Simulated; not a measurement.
# Si2SrIr2, PBE: a self-consistent calculation at fixed positions

Program: an electronic-structure code (development build), plane waves with its own PAW datasets. The cell is a known structure type with other elements put in, then strained and with its atoms displaced. It was generated, and needn't be a real material.

## Input

Lengths are in Å, energies in eV and positions fractional. Keys for the starting density, mixing and convergence are left out.

```yaml
crystal:
  lattice:
    - [0.015596, 4.323381, -0.045642]
    - [4.2824, 0.015596, 0.013051]
    - [2.134045, 2.221781, -4.785938]
  atoms:
    - { symbol: Si, position: [0.316061, 0.380668, 0.262347] }
    - { symbol: Si, position: [0.612657, 0.636893, 0.757302] }
    - { symbol: Sr, position: [0.977791, 0.067155, 0.010571] }
    - { symbol: Ir, position: [0.754128, 0.221311, 0.516628] }
    - { symbol: Ir, position: [0.259259, 0.72382, 0.523342] }
kpoints:
  mp_grid: { grid: [5, 5, 4], shift: [0.0, 0.5, 0.5] }
magnetization:
  spin_polarized: false
scf:
  occupations: { method: fermi_dirac }
  lower_state_search: "off"
hamiltonian:
  pseudopotentials: { kind: paw }
  xc: pbe
basis:
  ecutwfc: 420
```

## Result

- Free energy: -28689.5305 eV per cell, -5737.9061 eV per atom (its zero depends on the PAW datasets)
- Energy extrapolated to zero smearing: -28689.4985 eV per cell
- Valence electrons: 52
- k-points at the start of the run: 50
- Spin: not polarised

Electrons near each atom are the smooth valence density's integral over a sphere (radii in Å: Si 1.40, Sr 1.40, Ir 1.40). The spheres may overlap, only waves up to 11 Å⁻¹ are summed, and the values aren't ionic charges.

| Atom | Electrons |
|---|---|
| Si 1 | 3.93 |
| Si 2 | 3.98 |
| Sr 3 | 8.23 |
| Ir 4 | 16.21 |
| Ir 5 | 16.12 |

Long-wave Fourier components of the smooth valence density, as its integral over the cell times exp(-iG·r), in electrons:

| h k l | d, Å | Re | Im |
|---|---|---|---|
| 0 0 1 | 4.769 | -20.0 | 2.95 |
| 1 0 1 | 3.969 | 4.03 | -0.20 |
| 0 1 0 | 3.916 | 3.13 | -2.34 |
| 1 0 0 | 3.905 | 3.46 | 0.38 |
| 0 1 1 | 3.897 | 1.99 | -2.59 |
| 1 1 1 | 3.053 | -13.6 | -1.46 |
| 1 -1 0 | 3.031 | -13.6 | 7.55 |
| 1 0 2 | 2.588 | 3.61 | 0.41 |
| 1 1 2 | 2.584 | 20.3 | -3.53 |
| 1 -1 1 | 2.581 | 19.3 | -3.87 |
| 0 1 -1 | 2.560 | 4.58 | -1.22 |
| 1 1 0 | 2.559 | 19.9 | 1.07 |
| 0 1 2 | 2.545 | 4.79 | -2.18 |
| 1 -1 -1 | 2.536 | 19.2 | 0.53 |

This state isn't known to be the ground state.
